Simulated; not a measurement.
# Pd3H3ErN, PBE: a self-consistent calculation at fixed positions

Program: an electronic-structure code (development build), plane waves with its own PAW datasets. The cell is a stack of two films. It was generated, and needn't be a real material.

## Input

Lengths are in Å, energies in eV and positions fractional. Keys for the starting density, mixing and convergence are left out.

```yaml
crystal:
  lattice:
    - [3.099504, 0.004806, -0.000866]
    - [1.553914, 2.703686, 0.003951]
    - [-0.002722, 0.015907, 9.748446]
  atoms:
    - { symbol: Pd, position: [0.35434, 0.594547, 0.053923] }
    - { symbol: Pd, position: [0.649501, 0.939183, 0.249993] }
    - { symbol: Pd, position: [0.985329, 0.282548, 0.433474] }
    - { symbol: H, position: [0.012415, 0.272035, 0.142629] }
    - { symbol: H, position: [0.348318, 0.598412, 0.337737] }
    - { symbol: H, position: [0.644955, 0.951889, 0.537804] }
    - { symbol: Er, position: [0.346039, 0.196017, 0.688928] }
    - { symbol: "N", position: [0.021331, 0.833293, 0.852906] }
kpoints:
  mp_grid: { grid: [7, 7, 2], shift: [0.5, 0.0, 0.5] }
magnetization:
  spin_polarized: false
scf:
  occupations: { method: fermi_dirac }
  lower_state_search: "off"
hamiltonian:
  pseudopotentials: { kind: paw }
  xc: pbe
basis:
  ecutwfc: 420
```

## Result

- Free energy: -33433.2793 eV per cell, -4179.1599 eV per atom (its zero depends on the PAW datasets)
- Energy extrapolated to zero smearing: -33433.0442 eV per cell
- Valence electrons: 84
- k-points at the start of the run: 49
- Spin: not polarised

Electrons near each atom are the smooth valence density's integral over a sphere (radii in Å: Pd 1.40, H 0.66, Er 1.40, N 1.02). The spheres may overlap, only waves up to 11 Å⁻¹ are summed, and the values aren't ionic charges.

| Atom | Electrons |
|---|---|
| Pd 1 | 17.34 |
| Pd 2 | 17.75 |
| Pd 3 | 17.60 |
| H 4 | 0.62 |
| H 5 | 0.63 |
| H 6 | 0.72 |
| Er 7 | 20.46 |
| N 8 | 4.58 |

Long-wave Fourier components of the smooth valence density, as its integral over the cell times exp(-iG·r), in electrons:

| h k l | d, Å | Re | Im |
|---|---|---|---|
| 0 0 1 | 9.748 | -5.23 | -7.93 |
| 0 0 2 | 4.874 | -7.40 | -7.21 |
| 0 0 3 | 3.249 | 12.6 | -14.7 |
| 0 1 0 | 2.701 | 5.06 | -10.7 |
| 1 1 0 | 2.692 | -11.5 | 4.36 |
| 1 0 0 | 2.685 | -6.94 | -10.3 |
| 0 1 1 | 2.605 | 3.68 | 20.1 |
| 0 1 -1 | 2.601 | -18.2 | 20.1 |
| 1 1 1 | 2.596 | 13.1 | 6.79 |
| 1 1 -1 | 2.594 | 19.2 | 16.5 |
| 1 0 -1 | 2.590 | -25.5 | -4.07 |
| 1 0 1 | 2.587 | 5.94 | -5.74 |
| 0 0 4 | 2.437 | 8.30 | 10.4 |
| 0 1 2 | 2.366 | -19.2 | 3.45 |

This state isn't known to be the ground state.
